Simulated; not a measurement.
# Pt4Dy2, a composed functional: a self-consistent calculation at fixed positions

Program: an electronic-structure code (development build), plane waves with its own PAW datasets. The cell is strained, with displaced atoms. It was generated, and needn't be a real material.

## Input

Lengths are in Å, energies in eV and positions fractional. Keys for the starting density, mixing and convergence are left out.

```yaml
crystal:
  lattice:
    - [0.005312, 3.828054, 3.86709]
    - [3.812492, 0.0277, 3.844702]
    - [3.830066, 3.82324, 0.010126]
  atoms:
    - { symbol: Pt, position: [0.570257, 0.628955, 0.62366] }
    - { symbol: Pt, position: [0.131589, 0.661727, 0.640507] }
    - { symbol: Pt, position: [0.591719, 0.650081, 0.143164] }
    - { symbol: Pt, position: [0.64923, 0.121233, 0.549509] }
    - { symbol: Dy, position: [0.985793, 0.019995, 0.003631] }
    - { symbol: Dy, position: [0.285789, 0.275223, 0.173918] }
kpoints:
  mp_grid: { grid: [4, 4, 4], shift: [0.5, 0.0, 0.5] }
magnetization:
  spin_polarized: false
scf:
  occupations: { method: fermi_dirac }
  lower_state_search: "off"
hamiltonian:
  pseudopotentials: { kind: paw }
  xc: { exchange: slater, correlation: lyp }
basis:
  ecutwfc: 420
```

## Result

- Free energy: -69166.5353 eV per cell, -11527.7559 eV per atom (its zero depends on the PAW datasets)
- Energy extrapolated to zero smearing: -69165.7520 eV per cell
- Valence electrons: 112
- k-points at the start of the run: 32
- Spin: not polarised

Electrons near each atom are the smooth valence density's integral over a sphere (radii in Å: Pt 1.40, Dy 1.40). The spheres may overlap, only waves up to 11 Å⁻¹ are summed, and the values aren't ionic charges.

| Atom | Electrons |
|---|---|
| Pt 1 | 17.38 |
| Pt 2 | 17.36 |
| Pt 3 | 17.18 |
| Pt 4 | 17.12 |
| Dy 5 | 18.00 |
| Dy 6 | 18.06 |

Long-wave Fourier components of the smooth valence density, as its integral over the cell times exp(-iG·r), in electrons:

| h k l | d, Å | Re | Im |
|---|---|---|---|
| 1 1 1 | 4.436 | -9.05 | -0.44 |
| 1 0 0 | 4.427 | -11.2 | 0.80 |
| 0 0 1 | 4.420 | -0.66 | -0.27 |
| 0 1 0 | 4.393 | -2.08 | 6.35 |
| 1 1 0 | 3.851 | 11.1 | 5.11 |
| 0 1 1 | 3.819 | -6.63 | -8.16 |
| 1 0 1 | 3.812 | 9.62 | -1.42 |
| 2 1 1 | 2.720 | 25.9 | -0.04 |
| 1 0 -1 | 2.716 | 18.6 | -12.5 |
| 1 2 1 | 2.707 | 22.2 | -17.0 |
| 1 1 2 | 2.706 | 17.9 | 6.63 |
| 0 1 -1 | 2.697 | 21.8 | -4.99 |
| 1 -1 0 | 2.690 | 21.9 | 8.54 |
| 2 1 0 | 2.324 | 21.2 | 23.6 |

This state isn't known to be the ground state.
